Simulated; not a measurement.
# YbF, PBE: a self-consistent calculation at fixed positions

Program: an electronic-structure code (development build), plane waves with its own PAW datasets. The cell is a known structure type with other elements put in, then strained and with its atoms displaced. It was generated, and needn't be a real material.

## Input

Lengths are in Å, energies in eV and positions fractional. Keys for the starting density, mixing and convergence are left out.

```yaml
crystal:
  lattice:
    - [-0.012983, 2.69883, 2.661681]
    - [2.733455, -0.037814, 2.686512]
    - [2.733597, 2.723803, -0.037956]
  atoms:
    - { symbol: Yb, position: [0.026337, 0.004269, 0.941177] }
    - { symbol: F, position: [0.546174, 0.495498, 0.525553] }
kpoints:
  mp_grid: { grid: [6, 6, 6], shift: [0.0, 0.5, 0.5] }
magnetization:
  spin_polarized: false
scf:
  occupations: { method: fermi_dirac, width: 0.0302 }
  lower_state_search: "off"
hamiltonian:
  pseudopotentials: { kind: paw }
  xc: pbe
basis:
  ecutwfc: 420
```

## Result

- Free energy: -14604.9535 eV per cell, -7302.4768 eV per atom (its zero depends on the PAW datasets)
- Energy extrapolated to zero smearing: -14604.9519 eV per cell
- Valence electrons: 31
- k-points at the start of the run: 108
- Spin: not polarised

Electrons near each atom are the smooth valence density's integral over a sphere (radii in Å: Yb 1.40, F 0.96). The spheres may overlap, only waves up to 11 Å⁻¹ are summed, and the values aren't ionic charges.

| Atom | Electrons |
|---|---|
| Yb 1 | 22.01 |
| F 2 | 6.66 |

Long-wave Fourier components of the smooth valence density, as its integral over the cell times exp(-iG·r), in electrons:

| h k l | d, Å | Re | Im |
|---|---|---|---|
| 0 0 1 | 3.166 | 10.3 | 7.04 |
| 0 1 0 | 3.166 | 11.4 | -0.62 |
| 1 0 0 | 3.127 | 11.3 | -1.19 |
| 1 1 1 | 3.107 | 11.5 | 5.25 |
| 0 1 1 | 2.740 | 19.8 | 4.55 |
| 1 0 1 | 2.730 | 19.9 | 0.90 |
| 1 1 0 | 2.692 | 20.1 | -4.28 |
| 0 1 -1 | 1.940 | 14.5 | -3.75 |
| 1 -1 0 | 1.938 | 15.1 | -2.81 |
| 1 1 2 | 1.929 | 13.0 | 3.89 |
| 1 0 -1 | 1.925 | 13.7 | -6.36 |
| 1 2 1 | 1.916 | 14.8 | 0.26 |
| 2 1 1 | 1.895 | 14.1 | -2.31 |
| 1 -1 1 | 1.657 | 6.46 | 3.58 |

This state isn't known to be the ground state.
